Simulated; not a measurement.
# Au2Pb4, PBEsol: a self-consistent calculation at fixed positions

Program: an electronic-structure code (development build), plane waves with its own PAW datasets. The cell is strained, with displaced atoms. It was generated, and needn't be a real material.

## Input

Lengths are in Å, energies in eV and positions fractional. Keys for the starting density, mixing and convergence are left out.

```yaml
crystal:
  lattice:
    - [0.025262, -0.008305, 5.617787]
    - [3.609129, -3.636107, 2.830631]
    - [3.580254, 3.632494, -2.797912]
  atoms:
    - { symbol: Au, position: [0.213926, 0.024452, 0.014016] }
    - { symbol: Au, position: [0.805433, 0.028257, 0.015367] }
    - { symbol: Pb, position: [0.712194, 0.427817, 0.860306] }
    - { symbol: Pb, position: [0.097271, 0.181938, 0.454295] }
    - { symbol: Pb, position: [0.353336, 0.470139, 0.158482] }
    - { symbol: Pb, position: [0.803244, 0.81527, 0.53652] }
kpoints:
  mp_grid: { grid: [4, 4, 4], shift: [0.0, 0.0, 0.0] }
magnetization:
  spin_polarized: false
scf:
  occupations: { method: fermi_dirac }
  lower_state_search: "off"
hamiltonian:
  pseudopotentials: { kind: paw }
  xc: pbesol
basis:
  ecutwfc: 420
```

## Result

- Free energy: -73030.3465 eV per cell, -12171.7244 eV per atom (its zero depends on the PAW datasets)
- Energy extrapolated to zero smearing: -73030.3094 eV per cell
- Valence electrons: 94
- k-points at the start of the run: 36
- Spin: not polarised

Electrons near each atom are the smooth valence density's integral over a sphere (radii in Å: Au 1.40, Pb 1.40). The spheres may overlap, only waves up to 11 Å⁻¹ are summed, and the values aren't ionic charges.

| Atom | Electrons |
|---|---|
| Au 1 | 18.25 |
| Au 2 | 18.42 |
| Pb 3 | 12.29 |
| Pb 4 | 12.17 |
| Pb 5 | 12.06 |
| Pb 6 | 12.02 |

Long-wave Fourier components of the smooth valence density, as its integral over the cell times exp(-iG·r), in electrons:

| h k l | d, Å | Re | Im |
|---|---|---|---|
| 0 1 0 | 5.111 | 19.6 | -12.0 |
| 0 0 1 | 5.106 | 23.4 | -4.29 |
| 1 1 -1 | 4.449 | 15.0 | 1.64 |
| 1 1 0 | 4.446 | 10.3 | -3.87 |
| 1 0 0 | 4.437 | 11.6 | 5.01 |
| 1 0 -1 | 4.407 | 10.5 | -3.28 |
| 0 1 -1 | 3.630 | 12.7 | -6.48 |
| 0 1 1 | 3.595 | 6.79 | -9.47 |
| 1 2 -1 | 2.816 | 21.8 | 3.35 |
| 2 1 -1 | 2.809 | 7.15 | 10.9 |
| 1 0 1 | 2.808 | -17.2 | -1.05 |
| 1 2 0 | 2.807 | -15.0 | -10.9 |
| 1 1 -2 | 2.804 | -18.1 | -6.42 |
| 1 1 1 | 2.802 | 23.3 | -0.17 |

This state isn't known to be the ground state.
